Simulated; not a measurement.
# Zn6Mo2P8, a composed functional: a self-consistent calculation at fixed positions

Program: an electronic-structure code (development build), plane waves with its own PAW datasets. The cell is disordered. It was generated, and needn't be a real material.

## Input

Lengths are in Å, energies in eV and positions fractional. Keys for the starting density, mixing and convergence are left out.

```yaml
crystal:
  lattice:
    - [7.006697, 0.576542, 0.773846]
    - [0.791724, 7.020188, 1.811752]
    - [-0.30842, 0.380309, 6.490371]
  atoms:
    - { symbol: Zn, position: [0.125587, 0.102737, 0.03795] }
    - { symbol: Zn, position: [0.415056, 0.301007, 0.994204] }
    - { symbol: Zn, position: [0.268537, 0.661425, 0.078312] }
    - { symbol: Zn, position: [0.886031, 0.847451, 0.084996] }
    - { symbol: Zn, position: [0.691744, 0.564065, 0.080885] }
    - { symbol: Zn, position: [0.40065, 0.696484, 0.45301] }
    - { symbol: Mo, position: [0.076376, 0.998778, 0.64064] }
    - { symbol: Mo, position: [0.98693, 0.466583, 0.427749] }
    - { symbol: P, position: [0.479178, 0.360975, 0.359584] }
    - { symbol: P, position: [0.488867, 0.916122, 0.046187] }
    - { symbol: P, position: [0.450574, 0.071036, 0.660039] }
    - { symbol: P, position: [0.795482, 0.762506, 0.704643] }
    - { symbol: P, position: [0.833094, 0.199969, 0.277483] }
    - { symbol: P, position: [0.671691, 0.454821, 0.729014] }
    - { symbol: P, position: [0.145298, 0.576862, 0.752698] }
    - { symbol: P, position: [0.624873, 0.955397, 0.360997] }
kpoints:
  mp_grid: { grid: [3, 3, 3], shift: [0.0, 0.0, 0.5] }
magnetization:
  spin_polarized: false
scf:
  occupations: { method: fermi_dirac, width: 0.121 }
  lower_state_search: "off"
hamiltonian:
  pseudopotentials: { kind: paw }
  xc: { exchange: { pbe: 0.29, rpw86: 0.71 }, correlation: lda }
basis:
  ecutwfc: 420
```

## Result

- Free energy: -36536.9079 eV per cell, -2283.5567 eV per atom (its zero depends on the PAW datasets)
- Energy extrapolated to zero smearing: -36536.5840 eV per cell
- Valence electrons: 140
- k-points at the start of the run: 14
- Spin: not polarised

Electrons near each atom are the smooth valence density's integral over a sphere (radii in Å: Zn 1.40, Mo 1.40, P 1.39). The spheres may overlap, only waves up to 11 Å⁻¹ are summed, and the values aren't ionic charges.

| Atom | Electrons |
|---|---|
| Zn 1 | 11.13 |
| Zn 2 | 11.17 |
| Zn 3 | 11.20 |
| Zn 4 | 11.17 |
| Zn 5 | 11.30 |
| Zn 6 | 11.17 |
| Mo 7 | 12.23 |
| Mo 8 | 12.21 |
| P 9 | 4.44 |
| P 10 | 4.57 |
| P 11 | 4.40 |
| P 12 | 4.40 |
| P 13 | 4.43 |
| P 14 | 4.29 |
| P 15 | 4.36 |
| P 16 | 4.53 |

Long-wave Fourier components of the smooth valence density, as its integral over the cell times exp(-iG·r), in electrons:

| h k l | d, Å | Re | Im |
|---|---|---|---|
| 1 0 0 | 6.910 | 4.45 | -9.29 |
| 0 1 0 | 6.815 | -5.14 | 12.7 |
| 0 0 1 | 6.211 | 15.4 | -13.3 |
| 0 1 1 | 5.451 | 7.67 | 9.19 |
| 1 1 0 | 5.435 | 9.42 | -5.46 |
| 1 1 1 | 4.671 | 1.10 | 10.5 |
| 1 0 1 | 4.627 | 0.73 | 2.15 |
| 1 0 -1 | 4.612 | -11.2 | -5.40 |
| 1 -1 0 | 4.424 | 16.7 | -5.55 |
| 0 1 -1 | 4.041 | -1.95 | -11.3 |
| 1 -1 -1 | 3.972 | 15.8 | -21.6 |
| 1 1 -1 | 3.683 | 0.94 | 10.0 |
| 2 0 0 | 3.455 | 7.99 | 5.89 |
| 0 2 1 | 3.441 | -12.8 | 1.67 |

This state isn't known to be the ground state.
